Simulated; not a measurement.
# Np2Na6O8, PBE: a self-consistent calculation at fixed positions

Program: an electronic-structure code (development build), plane waves with its own PAW datasets. The cell matches entry 7036442 of the Crystallography Open Database, at 1.032 times its volume per atom.

## Input

Lengths are in Å, energies in eV and positions fractional. Keys for the starting density, mixing and convergence are left out.

```yaml
crystal:
  lattice:
    - [0.0, 4.865461, 3.371895]
    - [0.0, -4.865461, 3.371895]
    - [6.747388, 0.0, -3.371895]
  atoms:
    - { symbol: Np, position: [0.13141, 0.13141, 0.26282] }
    - { symbol: Np, position: [0.86859, 0.86859, 0.73718] }
    - { symbol: Na, position: [0.6145, 0.6145, 0.229] }
    - { symbol: Na, position: [0.3855, 0.3855, 0.771] }
    - { symbol: Na, position: [0.5, 0.0, 0.0] }
    - { symbol: Na, position: [0.0, 0.5, 0.0] }
    - { symbol: Na, position: [0.75, 0.25, 0.5] }
    - { symbol: Na, position: [0.25, 0.75, 0.5] }
    - { symbol: O, position: [0.7508, 0.7508, 0.0] }
    - { symbol: O, position: [0.2492, 0.2492, 0.0] }
    - { symbol: O, position: [0.5, 0.5, 0.5] }
    - { symbol: O, position: [0.0, 0.0, 0.5] }
    - { symbol: O, position: [0.3446, 0.9154, 0.26] }
    - { symbol: O, position: [0.6554, 0.0846, 0.74] }
    - { symbol: O, position: [0.9154, 0.3446, 0.26] }
    - { symbol: O, position: [0.0846, 0.6554, 0.74] }
kpoints:
  mp_grid: { grid: [4, 4, 3], shift: [0.5, 0.5, 0.5] }
magnetization:
  spin_polarized: false
scf:
  occupations: { method: fermi_dirac }
  lower_state_search: "off"
hamiltonian:
  pseudopotentials: { kind: paw }
  xc: pbe
basis:
  ecutwfc: 420
```

## Result

- Free energy: -42601.8701 eV per cell, -2662.6169 eV per atom (its zero depends on the PAW datasets)
- Energy extrapolated to zero smearing: -42601.5517 eV per cell
- Valence electrons: 132
- k-points at the start of the run: 16
- Spin: not polarised

Electrons near each atom are the smooth valence density's integral over a sphere (radii in Å: Np 1.40, Na 1.40, O 0.95). The spheres may overlap, only waves up to 11 Å⁻¹ are summed, and the values aren't ionic charges.

| Atom | Electrons |
|---|---|
| Np 1 | 12.26 |
| Np 2 | 12.26 |
| Na 3 | 8.41 |
| Na 4 | 8.41 |
| Na 5 | 8.41 |
| Na 6 | 8.41 |
| Na 7 | 8.50 |
| Na 8 | 8.50 |
| O 9 | 5.60 |
| O 10 | 5.60 |
| O 11 | 5.63 |
| O 12 | 5.63 |
| O 13 | 5.64 |
| O 14 | 5.64 |
| O 15 | 5.64 |
| O 16 | 5.64 |

Long-wave Fourier components of the smooth valence density, as the integral over the cell of the density times exp(-iG·r), in electrons:

| h k l | d, Å | Re | Im |
|---|---|---|---|
| 0 0 1 | 6.747 | -1.22 | 0.00 |
| 0 1 0 | 5.127 | 6.24 | 0.00 |
| 0 1 -1 | 5.127 | 6.24 | 0.00 |
| 1 0 0 | 5.127 | 6.24 | 0.00 |
| 1 0 -1 | 5.127 | 6.24 | 0.00 |
| 1 -1 0 | 4.865 | 7.39 | 0.00 |
| 1 -1 1 | 3.946 | 1.79 | 0.00 |
| 1 -1 -1 | 3.946 | 1.79 | 0.00 |
| 0 1 1 | 3.493 | -7.80 | 0.00 |
| 0 1 -2 | 3.493 | -7.80 | 0.00 |
| 1 0 1 | 3.493 | -7.80 | 0.00 |
| 1 0 -2 | 3.493 | -7.80 | 0.00 |
| 0 0 2 | 3.374 | -0.03 | 0.00 |
| 1 1 -1 | 3.372 | 0.90 | 0.00 |

This state isn't known to be the ground state.
